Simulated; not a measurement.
# SrFeO2, r2SCAN +U: a self-consistent calculation at fixed positions

Program: an electronic-structure code (development build), plane waves with its own PAW datasets. The cell is strained, with displaced atoms. It was generated, and needn't be a real material.

## Input

Lengths are in Å, energies in eV and positions fractional. Keys for the starting density, mixing and convergence are left out.

```yaml
crystal:
  lattice:
    - [3.946246, 0.009574, 0.004911]
    - [0.009574, 3.949145, 0.010347]
    - [0.004276, 0.009008, 3.425656]
  atoms:
    - { symbol: Sr, position: [0.491366, 0.505505, 0.525151] }
    - { symbol: Fe, position: [0.024133, 0.997909, 0.970219] }
    - { symbol: O, position: [0.522243, 0.919313, 0.966956] }
    - { symbol: O, position: [0.966873, 0.465583, 0.068511] }
kpoints:
  mp_grid: { grid: [5, 5, 5], shift: [0.5, 0.5, 0.5] }
magnetization:
  spin_polarized: true
scf:
  occupations: { method: fermi_dirac }
hamiltonian:
  pseudopotentials: { kind: paw }
  xc: r2scan
  hubbard:
    projectors: all-electron-ortho-atomic
    sites: [{ species: Fe, l: d, u_eff: 4.03 }]
basis:
  ecutwfc: 500
```

## Result

- Free energy: -9179.9921 eV per cell, -2294.9980 eV per atom (its zero depends on the PAW datasets)
- Energy extrapolated to zero smearing: -9179.9917 eV per cell
- Valence electrons: 38
- k-points at the start of the run: 63
- Spin: collinear
- Total spin moment of the cell: about 4.0 μB

Electrons near each atom are the smooth valence density's integral over a sphere (radii in Å: Sr 1.40, Fe 1.40, O 0.95). The spheres may overlap, only waves up to 11 Å⁻¹ are summed, and the values aren't ionic charges. The spin moments are the program's own, from other spheres that don't overlap.

| Atom | Electrons | Spin moment, μB |
|---|---|---|
| Sr 1 | 8.24 | 0.00 |
| Fe 2 | 15.73 | 3.31 |
| O 3 | 5.78 | 0.11 |
| O 4 | 5.76 | 0.12 |

Eigenvalues of the Hubbard occupation matrices (spin up; spin down):

- Fe 2 3d: 0.96 0.99 1.00 1.00 1.00; 0.04 0.05 0.08 0.18 0.90

Long-wave Fourier components of the smooth valence density, as the integral over the cell of the density times exp(-iG·r), in electrons:

| h k l | d, Å | Re | Im |
|---|---|---|---|
| 0 1 0 | 3.949 | 6.07 | 1.77 |
| 1 0 0 | 3.946 | 6.41 | -0.46 |
| 0 0 1 | 3.426 | 15.8 | 2.03 |
| 1 1 0 | 2.798 | 7.02 | -4.82 |
| 1 -1 0 | 2.785 | 7.13 | 1.28 |
| 0 1 1 | 2.594 | 13.0 | 4.91 |
| 1 0 1 | 2.590 | 14.0 | -1.24 |
| 1 0 -1 | 2.584 | 12.9 | 1.22 |
| 0 1 -1 | 2.581 | 14.6 | -2.57 |
| 1 1 1 | 2.173 | 0.04 | -1.04 |
| 1 -1 -1 | 2.163 | 0.48 | -2.62 |
| 1 1 -1 | 2.161 | 0.24 | -6.49 |
| 1 -1 1 | 2.159 | 0.11 | 3.26 |
| 0 2 0 | 1.974 | 15.0 | 3.88 |

This state isn't known to be the ground state.
